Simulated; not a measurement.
# BrBSc3, PBE: a self-consistent calculation at fixed positions

Program: an electronic-structure code (development build), plane waves with its own PAW datasets. The cell is a known structure type with other elements put in, then strained and with its atoms displaced. It was generated, and needn't be a real material.

## Input

Lengths are in Å, energies in eV and positions fractional. Keys for the starting density, mixing and convergence are left out.

```yaml
crystal:
  lattice:
    - [4.669364, -0.001501, 0.000811]
    - [-0.001501, 4.670315, -0.000989]
    - [0.000811, -0.000989, 4.666323]
  atoms:
    - { symbol: Br, position: [0.010326, 0.984584, 0.015317] }
    - { symbol: B, position: [0.517242, 0.503057, 0.465064] }
    - { symbol: Sc, position: [0.013632, 0.501736, 0.514509] }
    - { symbol: Sc, position: [0.476123, 0.983889, 0.48059] }
    - { symbol: Sc, position: [0.505965, 0.529888, 0.996918] }
kpoints:
  mp_grid: { grid: [4, 4, 4], shift: [0.0, 0.0, 0.0] }
magnetization:
  spin_polarized: false
scf:
  occupations: { method: fermi_dirac }
  lower_state_search: "off"
hamiltonian:
  pseudopotentials: { kind: paw }
  xc: pbe
basis:
  ecutwfc: 420
```

## Result

- Free energy: -9347.4745 eV per cell, -1869.4949 eV per atom (its zero depends on the PAW datasets)
- Energy extrapolated to zero smearing: -9347.3778 eV per cell
- Valence electrons: 43
- k-points at the start of the run: 36
- Spin: not polarised

Electrons near each atom are the smooth valence density's integral over a sphere (radii in Å: Br 1.40, B 1.15, Sc 1.40). The spheres may overlap, only waves up to 11 Å⁻¹ are summed, and the values aren't ionic charges.

| Atom | Electrons |
|---|---|
| Br 1 | 6.01 |
| B 2 | 2.94 |
| Sc 3 | 9.61 |
| Sc 4 | 9.63 |
| Sc 5 | 9.65 |

Long-wave Fourier components of the smooth valence density, as its integral over the cell times exp(-iG·r), in electrons:

| h k l | d, Å | Re | Im |
|---|---|---|---|
| 0 1 0 | 4.670 | -6.02 | 3.05 |
| 1 0 0 | 4.669 | -6.04 | -1.72 |
| 0 0 1 | 4.666 | -5.97 | -1.11 |
| 1 -1 0 | 3.303 | -1.78 | 0.55 |
| 0 1 -1 | 3.302 | -1.67 | 2.25 |
| 1 0 1 | 3.301 | -1.89 | 2.85 |
| 1 1 0 | 3.301 | -1.61 | -2.70 |
| 0 1 1 | 3.300 | -1.49 | -0.72 |
| 1 0 -1 | 3.300 | -1.76 | 0.07 |
| 1 -1 1 | 2.697 | 18.0 | 0.26 |
| 1 -1 -1 | 2.695 | 18.3 | 0.64 |
| 1 1 -1 | 2.695 | 18.1 | 0.02 |
| 1 1 1 | 2.695 | 17.6 | -0.40 |
| 0 2 0 | 2.335 | 16.7 | -0.79 |

This state isn't known to be the ground state.
